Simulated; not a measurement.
# Se6B2K2, HSE06: a self-consistent calculation at fixed positions

Program: an electronic-structure code (development build), plane waves with its own PAW datasets. The cell is a known structure type with other elements put in, then strained and with its atoms displaced. It was generated, and needn't be a real material.

## Input

Lengths are in Å, energies in eV and positions fractional. Keys for the starting density, mixing and convergence are left out.

```yaml
crystal:
  lattice:
    - [-2.920314, 0.160908, 6.627187]
    - [6.462441, -0.174726, 0.060204]
    - [1.599503, 6.13417, 3.419272]
  atoms:
    - { symbol: Se, position: [0.07485, 0.094974, 0.869069] }
    - { symbol: Se, position: [0.958972, 0.460672, 0.131394] }
    - { symbol: B, position: [0.721219, 0.807378, 0.043685] }
    - { symbol: B, position: [0.76962, 0.344737, 0.950419] }
    - { symbol: Se, position: [0.51681, 0.968005, 0.102339] }
    - { symbol: Se, position: [0.61203, 0.55817, 0.90478] }
    - { symbol: Se, position: [0.699626, 0.583737, 0.322031] }
    - { symbol: Se, position: [0.039979, 0.422984, 0.66392] }
    - { symbol: K, position: [0.116673, 0.090227, 0.344924] }
    - { symbol: K, position: [0.440057, 0.920978, 0.666924] }
kpoints:
  mp_grid: { grid: [2, 2, 2], shift: [0, 0, 0] }
magnetization:
  spin_polarized: false
scf:
  occupations: { method: fermi_dirac }
hamiltonian:
  pseudopotentials: { kind: paw }
  xc: hse06
basis:
  ecutwfc: 420
```

## Result

The hybrid ran on the mesh above. Its free energy and density were then corrected to a 3×4×3 mesh, by adding the change that a PBE run showed between the two meshes.

- Free energy: -36217.8748 eV per cell, -3621.7875 eV per atom (its zero depends on the PAW datasets)
- Valence electrons: 120
- k-points at the start of the run: 8
- Spin: not polarised

Electrons near each atom are the smooth valence density's integral over a sphere (radii in Å: Se 1.40, B 1.15, K 1.40). The spheres may overlap, only waves up to 11 Å⁻¹ are summed, and the values aren't ionic charges.

| Atom | Electrons |
|---|---|
| Se 1 | 15.00 |
| Se 2 | 15.00 |
| B 3 | 2.77 |
| B 4 | 2.72 |
| Se 5 | 15.17 |
| Se 6 | 15.13 |
| Se 7 | 15.04 |
| Se 8 | 15.05 |
| K 9 | 7.80 |
| K 10 | 7.81 |

Long-wave Fourier components of the smooth valence density, as its integral over the cell times exp(-iG·r), in electrons:

| h k l | d, Å | Re | Im |
|---|---|---|---|
| 0 0 1 | 6.133 | 26.1 | -0.80 |
| 1 0 1 | 5.910 | 9.17 | 18.5 |
| 1 0 0 | 5.787 | 9.21 | 14.9 |
| 1 -1 0 | 5.675 | -0.30 | 1.07 |
| 0 1 0 | 5.429 | -14.0 | -3.14 |
| 0 1 1 | 5.259 | 12.5 | 2.64 |
| 1 -1 1 | 4.296 | -12.3 | 4.87 |
| 1 -1 -1 | 4.046 | 12.8 | -4.42 |
| 1 1 1 | 3.755 | -0.08 | 1.47 |
| 1 0 2 | 3.523 | -18.0 | 0.47 |
| 2 -1 1 | 3.467 | -11.2 | -9.53 |
| 1 0 -1 | 3.445 | -19.9 | 1.76 |
| 0 1 -1 | 3.432 | -4.11 | -2.75 |
| 2 -1 0 | 3.373 | 11.1 | 15.7 |

This state isn't known to be the ground state.
